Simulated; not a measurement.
# Ta2O5, a composed functional: a self-consistent calculation at fixed positions

Program: an electronic-structure code (development build), plane waves with its own PAW datasets. The cell is strained, with displaced atoms. It was generated, and needn't be a real material.

## Input

Lengths are in Å, energies in eV and positions fractional. Keys for the starting density, mixing and convergence are left out.

```yaml
crystal:
  lattice:
    - [2.58186011, 2.28378863, 0.02790849]
    - [2.61844707, -2.32447178, 0.04310606]
    - [1.74393787, 0.00374926, -5.27721859]
  atoms:
    - { symbol: Ta, position: [0.22244764, 0.21733414, 0.72876678] }
    - { symbol: Ta, position: [0.78569038, 0.78400064, 0.27273071] }
    - { symbol: O, position: [0.35044808, 0.02064845, 0.06894463] }
    - { symbol: O, position: [0.97464089, 0.64703897, 0.9347305] }
    - { symbol: O, position: [0.76866271, 0.40873635, 0.67539912] }
    - { symbol: O, position: [0.59311697, 0.23095873, 0.32398478] }
    - { symbol: O, position: [0.19758546, 0.79954755, 0.4983751] }
kpoints:
  mp_grid: { grid: [5, 5, 4], shift: [0.0, 0.0, 0.0] }
magnetization:
  spin_polarized: false
scf:
  occupations: { method: methfessel_paxton, width: 0.2321 }
  lower_state_search: "off"
hamiltonian:
  pseudopotentials: { kind: paw }
  xc: { exchange: { rpbe: 0.64, b88: 0.36 }, correlation: pbesol }
basis:
  ecutwfc: 420
```

## Result

- Free energy: -22786.5392 eV per cell, -3255.2199 eV per atom (its zero depends on the PAW datasets)
- Energy extrapolated to zero smearing: -22786.5394 eV per cell
- Valence electrons: 56
- k-points at the start of the run: 51
- Spin: not polarised

Electrons near each atom are the smooth valence density's integral over a sphere (radii in Å: Ta 1.40, O 0.95). The spheres may overlap, only waves up to 11 Å⁻¹ are summed, and the values aren't ionic charges.

| Atom | Electrons |
|---|---|
| Ta 1 | 12.35 |
| Ta 2 | 12.42 |
| O 3 | 5.86 |
| O 4 | 5.84 |
| O 5 | 6.09 |
| O 6 | 6.08 |
| O 7 | 5.91 |

Long-wave Fourier components of the smooth valence density, as its integral over the cell times exp(-iG·r), in electrons:

| h k l | d, Å | Re | Im |
|---|---|---|---|
| 0 0 1 | 5.301 | -3.03 | -0.18 |
| 0 1 0 | 3.405 | 2.92 | 0.43 |
| 1 0 0 | 3.347 | 2.87 | -0.34 |
| 0 1 1 | 3.170 | 11.0 | -5.52 |
| 1 0 1 | 3.140 | 10.7 | 4.92 |
| 0 0 2 | 2.650 | -5.90 | 0.04 |
| 0 1 -1 | 2.633 | -6.42 | 7.82 |
| 1 0 -1 | 2.597 | -6.11 | -7.33 |
| 1 1 1 | 2.561 | -1.32 | -0.40 |
| 1 1 0 | 2.480 | -7.36 | 0.21 |
| 0 1 2 | 2.332 | -2.16 | 7.35 |
| 1 0 2 | 2.326 | -1.80 | -6.96 |
| 1 -1 0 | 2.304 | -2.04 | -14.5 |
| 1 1 2 | 2.164 | -3.85 | -0.12 |

This state isn't known to be the ground state.
